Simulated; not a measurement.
# PbS, r2SCAN: a self-consistent calculation at fixed positions

Program: an electronic-structure code (development build), plane waves with its own PAW datasets. The cell matches entry 1539418 of the Crystallography Open Database, at 0.991 times its volume per atom.

## Input

Lengths are in Å, energies in eV and positions fractional. Keys for the starting density, mixing and convergence are left out.

```yaml
crystal:
  lattice:
    - [0.0, 2.988974, 2.988974]
    - [2.988974, 0.0, 2.988974]
    - [2.988974, 2.988974, 0.0]
  atoms:
    - { symbol: Pb, position: [0.0, 0.0, 0.0] }
    - { symbol: S, position: [0.5, 0.5, 0.5] }
kpoints:
  mp_grid: { grid: [5, 5, 5], shift: [0.0, 0.0, 0.0] }
magnetization:
  spin_polarized: false
scf:
  occupations: { method: fermi_dirac, width: 0.138 }
  lower_state_search: "off"
hamiltonian:
  pseudopotentials: { kind: paw }
  xc: r2scan
basis:
  ecutwfc: 500
```

## Result

- Free energy: -12828.0108 eV per cell, -6414.0054 eV per atom (its zero depends on the PAW datasets)
- Energy extrapolated to zero smearing: -12828.0102 eV per cell
- Valence electrons: 20
- k-points at the start of the run: 10
- Spin: not polarised

Electrons near each atom are the smooth valence density's integral over a sphere (radii in Å: Pb 1.40, S 1.32). The spheres may overlap, only waves up to 11 Å⁻¹ are summed, and the values aren't ionic charges.

| Atom | Electrons |
|---|---|
| Pb 1 | 11.83 |
| S 2 | 5.25 |

Long-wave Fourier components of the smooth valence density, as its integral over the cell times exp(-iG·r), in electrons:

| h k l | d, Å | Re | Im |
|---|---|---|---|
| 0 0 1 | 3.451 | 5.18 | 0.00 |
| 0 1 0 | 3.451 | 5.18 | 0.00 |
| 1 0 0 | 3.451 | 5.18 | 0.00 |
| 1 1 1 | 3.451 | 5.18 | 0.00 |
| 0 1 1 | 2.989 | 10.1 | 0.00 |
| 1 0 1 | 2.989 | 10.1 | 0.00 |
| 1 1 0 | 2.989 | 10.1 | 0.00 |
| 0 1 -1 | 2.114 | 5.71 | 0.00 |
| 1 0 -1 | 2.114 | 5.71 | 0.00 |
| 1 1 2 | 2.114 | 5.71 | 0.00 |
| 1 2 1 | 2.114 | 5.71 | 0.00 |
| 1 -1 0 | 2.114 | 5.71 | 0.00 |
| 2 1 1 | 2.114 | 5.71 | 0.00 |
| 0 1 2 | 1.802 | 3.17 | 0.00 |

This state isn't known to be the ground state.
